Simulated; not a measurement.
# Sn2Lu2Au2Re, a composed functional: a self-consistent calculation at fixed positions

Program: an electronic-structure code (development build), plane waves with its own PAW datasets. The cell is a crystal's, with a point defect. It was generated, and needn't be a real material.

## Input

Lengths are in Å, energies in eV and positions fractional. Keys for the starting density, mixing and convergence are left out.

```yaml
crystal:
  lattice:
    - [-3.410787, 0.083785, 3.292452]
    - [3.492985, 0.112736, 3.37465]
    - [0.028951, 6.814413, 0.196521]
  atoms:
    - { symbol: Sn, position: [0.969951, 0.025934, 0.964636] }
    - { symbol: Sn, position: [0.512027, 0.542903, 0.486397] }
    - { symbol: Lu, position: [0.000296, 0.034389, 0.515066] }
    - { symbol: Lu, position: [0.486984, 0.506049, 0.989829] }
    - { symbol: Au, position: [0.01129, 0.544533, 0.250989] }
    - { symbol: Au, position: [0.450263, 0.930616, 0.742981] }
    - { symbol: Re, position: [0.553044, 0.026468, 0.2] }
kpoints:
  mp_grid: { grid: [4, 4, 3], shift: [0.5, 0.0, 0.0] }
magnetization:
  spin_polarized: false
scf:
  occupations: { method: fermi_dirac }
  lower_state_search: "off"
hamiltonian:
  pseudopotentials: { kind: paw }
  xc: { exchange: { b88: 0.15, rpw86: 0.85 }, correlation: pbe }
basis:
  ecutwfc: 420
```

## Result

- Free energy: -79116.4254 eV per cell, -11302.3465 eV per atom (its zero depends on the PAW datasets)
- Energy extrapolated to zero smearing: -79116.3529 eV per cell
- Valence electrons: 131
- k-points at the start of the run: 24
- Spin: not polarised

Electrons near each atom are the smooth valence density's integral over a sphere (radii in Å: Sn 1.40, Lu 1.40, Au 1.40, Re 1.40). The spheres may overlap, only waves up to 11 Å⁻¹ are summed, and the values aren't ionic charges.

| Atom | Electrons |
|---|---|
| Sn 1 | 12.45 |
| Sn 2 | 12.31 |
| Lu 3 | 22.90 |
| Lu 4 | 23.08 |
| Au 5 | 17.90 |
| Au 6 | 18.08 |
| Re 7 | 13.61 |

Long-wave Fourier components of the smooth valence density, as its integral over the cell times exp(-iG·r), in electrons:

| h k l | d, Å | Re | Im |
|---|---|---|---|
| 0 0 1 | 6.806 | 3.06 | -7.41 |
| 0 1 0 | 4.850 | 10.6 | 6.38 |
| 1 0 0 | 4.736 | -10.5 | -0.89 |
| 0 1 1 | 4.041 | -19.7 | 20.3 |
| 1 0 1 | 3.955 | -15.8 | -13.9 |
| 0 1 -1 | 3.864 | -13.9 | -20.1 |
| 1 0 -1 | 3.823 | -28.4 | 15.2 |
| 1 -1 0 | 3.451 | 18.8 | 11.6 |
| 0 0 2 | 3.403 | 19.9 | -2.30 |
| 1 1 0 | 3.329 | 23.8 | -5.73 |
| 1 -1 -1 | 3.087 | 1.37 | -11.5 |
| 1 -1 1 | 3.069 | -5.68 | 11.5 |
| 1 1 1 | 3.061 | 15.1 | 22.4 |
| 1 1 -1 | 2.924 | -16.4 | -4.07 |

This state isn't known to be the ground state.
